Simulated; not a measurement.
# Ge2Au2Sc2Te4Sm4, r2SCAN: a self-consistent calculation at fixed positions

Program: an electronic-structure code (development build), plane waves with its own PAW datasets. The cell is a stack of two films. It was generated, and needn't be a real material.

## Input

Lengths are in Å, energies in eV and positions fractional. Keys for the starting density, mixing and convergence are left out.

```yaml
crystal:
  lattice:
    - [4.166208, -0.050134, 0.0334]
    - [2.039687, 3.514478, 0.059491]
    - [0.172084, 0.254582, 22.03265]
  atoms:
    - { symbol: Ge, position: [0.948573, 0.198281, 0.119697] }
    - { symbol: Ge, position: [0.279587, 0.532786, 0.275407] }
    - { symbol: Au, position: [0.609601, 0.875943, 0.078333] }
    - { symbol: Au, position: [0.943494, 0.211244, 0.237544] }
    - { symbol: Sc, position: [0.28571, 0.533188, 0.038573] }
    - { symbol: Sc, position: [0.613208, 0.866306, 0.199412] }
    - { symbol: Te, position: [0.393759, 0.664128, 0.932021] }
    - { symbol: Te, position: [0.046741, 0.340883, 0.610403] }
    - { symbol: Te, position: [0.719424, 0.004091, 0.771981] }
    - { symbol: Te, position: [0.719566, 0.008558, 0.45081] }
    - { symbol: Sm, position: [0.390897, 0.658081, 0.527578] }
    - { symbol: Sm, position: [0.064159, 0.31927, 0.849717] }
    - { symbol: Sm, position: [0.391801, 0.666505, 0.696533] }
    - { symbol: Sm, position: [0.04997, 0.325039, 0.373136] }
kpoints:
  mp_grid: { grid: [5, 5, 1], shift: [0.5, 0.5, 0.5] }
magnetization:
  spin_polarized: false
scf:
  occupations: { method: fermi_dirac }
  lower_state_search: standard
hamiltonian:
  pseudopotentials: { kind: paw }
  xc: r2scan
basis:
  ecutwfc: 500
```

## Result

- Free energy: -100218.8744 eV per cell, -7158.4910 eV per atom (its zero depends on the PAW datasets)
- Energy extrapolated to zero smearing: -100218.5941 eV per cell
- Valence electrons: 216
- k-points at the start of the run: 13
- Spin: not polarised

Electrons near each atom are the smooth valence density's integral over a sphere (radii in Å: Ge 1.40, Au 1.40, Sc 1.40, Te 1.40, Sm 1.40). The spheres may overlap, only waves up to 11 Å⁻¹ are summed, and the values aren't ionic charges.

| Atom | Electrons |
|---|---|
| Ge 1 | 13.31 |
| Ge 2 | 13.37 |
| Au 3 | 18.39 |
| Au 4 | 18.44 |
| Sc 5 | 9.98 |
| Sc 6 | 9.93 |
| Te 7 | 14.42 |
| Te 8 | 14.41 |
| Te 9 | 14.50 |
| Te 10 | 14.50 |
| Sm 11 | 13.90 |
| Sm 12 | 13.86 |
| Sm 13 | 13.89 |
| Sm 14 | 13.88 |

Long-wave Fourier components of the smooth valence density, as its integral over the cell times exp(-iG·r), in electrons:

| h k l | d, Å | Re | Im |
|---|---|---|---|
| 0 0 1 | 22.026 | 6.77 | -17.1 |
| 0 0 2 | 11.013 | -11.2 | -13.9 |
| 0 0 3 | 7.342 | -12.0 | -3.88 |
| 0 0 4 | 5.506 | 5.71 | -7.67 |
| 0 0 5 | 4.405 | -11.4 | -24.0 |
| 0 0 6 | 3.671 | -37.4 | -3.84 |
| 1 0 0 | 3.628 | 4.16 | -4.79 |
| 1 0 1 | 3.581 | 0.15 | -10.9 |
| 1 0 -1 | 3.579 | -17.8 | 16.0 |
| 1 1 0 | 3.551 | 3.68 | -15.2 |
| 0 1 0 | 3.538 | -5.77 | -6.17 |
| 1 1 1 | 3.520 | -5.43 | -1.65 |
| 0 1 1 | 3.506 | -8.40 | 1.37 |
| 1 1 -1 | 3.492 | 2.13 | -8.73 |

This state isn't known to be the ground state.
